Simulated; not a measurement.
# YIr, a composed functional: a self-consistent calculation at fixed positions

Program: an electronic-structure code (development build), plane waves with its own PAW datasets. The cell is a crystal's, with a point defect. It was generated, and needn't be a real material.

## Input

Lengths are in Å, energies in eV and positions fractional. Keys for the starting density, mixing and convergence are left out.

```yaml
crystal:
  lattice:
    - [3.442323, 0.013878, -0.04058]
    - [0.013878, 3.422179, 0.034753]
    - [-0.04058, 0.034753, 3.436707]
  atoms:
    - { symbol: "Y", position: [0.959547, 0.991997, 0.982962] }
    - { symbol: Ir, position: [0.470378, 0.445227, 0.471924] }
kpoints:
  mp_grid: { grid: [3, 3, 3], shift: [0, 0, 0] }
magnetization:
  spin_polarized: false
scf:
  occupations: { method: methfessel_paxton, width: 0.1162 }
hamiltonian:
  pseudopotentials: { kind: paw }
  xc:
    exchange: pbe
    correlation: pbe
    exx: { coeff: 0.397, omega: 0.124 }
basis:
  ecutwfc: 420
```

## Result

The hybrid ran on the mesh above. Its free energy and density were then corrected to a 5×5×5 mesh, by adding the change that a PBE run showed between the two meshes.

- Free energy: -15792.7162 eV per cell, -7896.3581 eV per atom (its zero depends on the PAW datasets)
- Valence electrons: 28
- k-points at the start of the run: 14
- Spin: not polarised

Electrons near each atom are the smooth valence density's integral over a sphere (radii in Å: Y 1.40, Ir 1.40). The spheres may overlap, only waves up to 11 Å⁻¹ are summed, and the values aren't ionic charges.

| Atom | Electrons |
|---|---|
| Y 1 | 8.95 |
| Ir 2 | 15.98 |

Long-wave Fourier components of the smooth valence density, as its integral over the cell times exp(-iG·r), in electrons:

| h k l | d, Å | Re | Im |
|---|---|---|---|
| 1 0 0 | 3.442 | -5.29 | -0.57 |
| 0 0 1 | 3.436 | -5.14 | -1.35 |
| 0 1 0 | 3.422 | -4.59 | -3.54 |
| 1 0 -1 | 2.461 | 11.9 | 0.66 |
| 0 1 1 | 2.449 | 10.7 | 4.54 |
| 1 1 0 | 2.437 | 10.5 | 5.13 |
| 1 -1 0 | 2.416 | 11.4 | -0.43 |
| 1 0 1 | 2.403 | 10.7 | 4.07 |
| 0 1 -1 | 2.400 | 11.4 | 1.06 |
| 1 -1 -1 | 2.006 | -2.44 | 2.11 |
| 1 1 -1 | 1.990 | -2.41 | -1.36 |
| 1 1 1 | 1.985 | -1.61 | -2.44 |
| 1 -1 1 | 1.948 | -2.72 | 0.72 |
| 2 0 0 | 1.721 | 5.54 | 2.45 |

This state isn't known to be the ground state.
